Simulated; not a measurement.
# Lu, PBE: a self-consistent calculation at fixed positions

Program: an electronic-structure code (development build), plane waves with its own PAW datasets. The cell is a known structure type with other elements put in, then strained and with its atoms displaced. It was generated, and needn't be a real material.

## Input

Lengths are in Å, energies in eV and positions fractional. Keys for the starting density, mixing and convergence are left out.

```yaml
crystal:
  lattice:
    - [-1.961979, 1.944779, 1.881582]
    - [1.993524, -1.951913, 1.92026]
    - [1.937917, 1.927851, -1.888716]
  atoms:
    - { symbol: Lu, position: [0.996999, 0.202749, 0.091027] }
kpoints:
  mp_grid: { grid: [7, 6, 7], shift: [0.0, 0.5, 0.5] }
magnetization:
  spin_polarized: false
scf:
  occupations: { method: fermi_dirac }
  lower_state_search: "off"
hamiltonian:
  pseudopotentials: { kind: paw }
  xc: pbe
basis:
  ecutwfc: 420
```

## Result

- Free energy: -14732.3167 eV per cell, -14732.3167 eV per atom (its zero depends on the PAW datasets)
- Energy extrapolated to zero smearing: -14732.2818 eV per cell
- Valence electrons: 25
- k-points at the start of the run: 147
- Spin: not polarised

Electrons near each atom are the smooth valence density's integral over a sphere (radii in Å: Lu 1.40). The spheres may overlap, only waves up to 11 Å⁻¹ are summed, and the values aren't ionic charges.

| Atom | Electrons |
|---|---|
| Lu 1 | 22.85 |

Long-wave Fourier components of the smooth valence density, as its integral over the cell times exp(-iG·r), in electrons:

| h k l | d, Å | Re | Im |
|---|---|---|---|
| 1 -1 0 | 2.776 | 4.48 | 15.7 |
| 0 1 0 | 2.755 | 4.75 | -15.5 |
| 0 0 1 | 2.742 | 13.6 | -8.76 |
| 0 1 -1 | 2.718 | 12.3 | -10.4 |
| 1 0 -1 | 2.711 | 13.3 | 8.95 |
| 1 0 0 | 2.708 | 16.1 | 0.30 |
| 1 -1 -1 | 1.965 | -3.61 | 11.9 |
| 1 -1 1 | 1.936 | 9.20 | 8.08 |
| 1 1 -1 | 1.901 | 9.31 | -7.57 |
| 1 -2 0 | 1.608 | -8.04 | 5.21 |
| 0 1 1 | 1.593 | -2.57 | -9.09 |
| 1 -2 1 | 1.593 | -3.88 | 8.60 |
| 2 -1 -1 | 1.588 | -2.89 | 8.94 |
| 2 -1 0 | 1.580 | 2.39 | 9.01 |

This state isn't known to be the ground state.
